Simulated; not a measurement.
# SSr, PBE: a self-consistent calculation at fixed positions

Program: an electronic-structure code (development build), plane waves with its own PAW datasets. The cell is strained, with displaced atoms. It was generated, and needn't be a real material.

## Input

Lengths are in Å, energies in eV and positions fractional. Keys for the starting density, mixing and convergence are left out.

```yaml
crystal:
  lattice:
    - [0.01605, 2.979512, 2.94628]
    - [2.980291, -0.011852, 2.974182]
    - [2.997871, 3.024994, -0.029432]
  atoms:
    - { symbol: S, position: [0.08292, 0.01903, 0.058073] }
    - { symbol: Sr, position: [0.534458, 0.474422, 0.527792] }
kpoints:
  mp_grid: { grid: [5, 5, 5], shift: [0.0, 0.5, 0.5] }
magnetization:
  spin_polarized: false
scf:
  occupations: { method: fermi_dirac }
  lower_state_search: "off"
hamiltonian:
  pseudopotentials: { kind: paw }
  xc: pbe
basis:
  ecutwfc: 420
```

## Result

- Free energy: -4450.3160 eV per cell, -2225.1580 eV per atom (its zero depends on the PAW datasets)
- Energy extrapolated to zero smearing: -4450.3160 eV per cell
- Valence electrons: 16
- k-points at the start of the run: 63
- Spin: not polarised

Electrons near each atom are the smooth valence density's integral over a sphere (radii in Å: S 1.32, Sr 1.40). The spheres may overlap, only waves up to 11 Å⁻¹ are summed, and the values aren't ionic charges.

| Atom | Electrons |
|---|---|
| S 1 | 5.42 |
| Sr 2 | 8.10 |

Long-wave Fourier components of the smooth valence density, as the integral over the cell of the density times exp(-iG·r), in electrons:

| h k l | d, Å | Re | Im |
|---|---|---|---|
| 0 0 1 | 3.486 | -2.17 | -0.28 |
| 0 1 0 | 3.458 | -1.98 | -1.28 |
| 1 1 1 | 3.440 | -3.48 | -1.62 |
| 1 0 0 | 3.416 | -2.35 | -0.51 |
| 1 0 1 | 3.008 | 6.04 | -3.93 |
| 0 1 1 | 2.981 | 7.00 | -1.35 |
| 1 1 0 | 2.974 | 6.74 | -1.89 |
| 0 1 -1 | 2.135 | 3.54 | 1.13 |
| 1 1 2 | 2.129 | 2.66 | -2.07 |
| 1 0 -1 | 2.106 | 3.56 | -0.26 |
| 1 -1 0 | 2.105 | 3.32 | -1.34 |
| 1 2 1 | 2.105 | 3.02 | -1.07 |
| 2 1 1 | 2.095 | 2.36 | -2.08 |
| 1 0 2 | 1.826 | -1.41 | 0.58 |

This state isn't known to be the ground state.
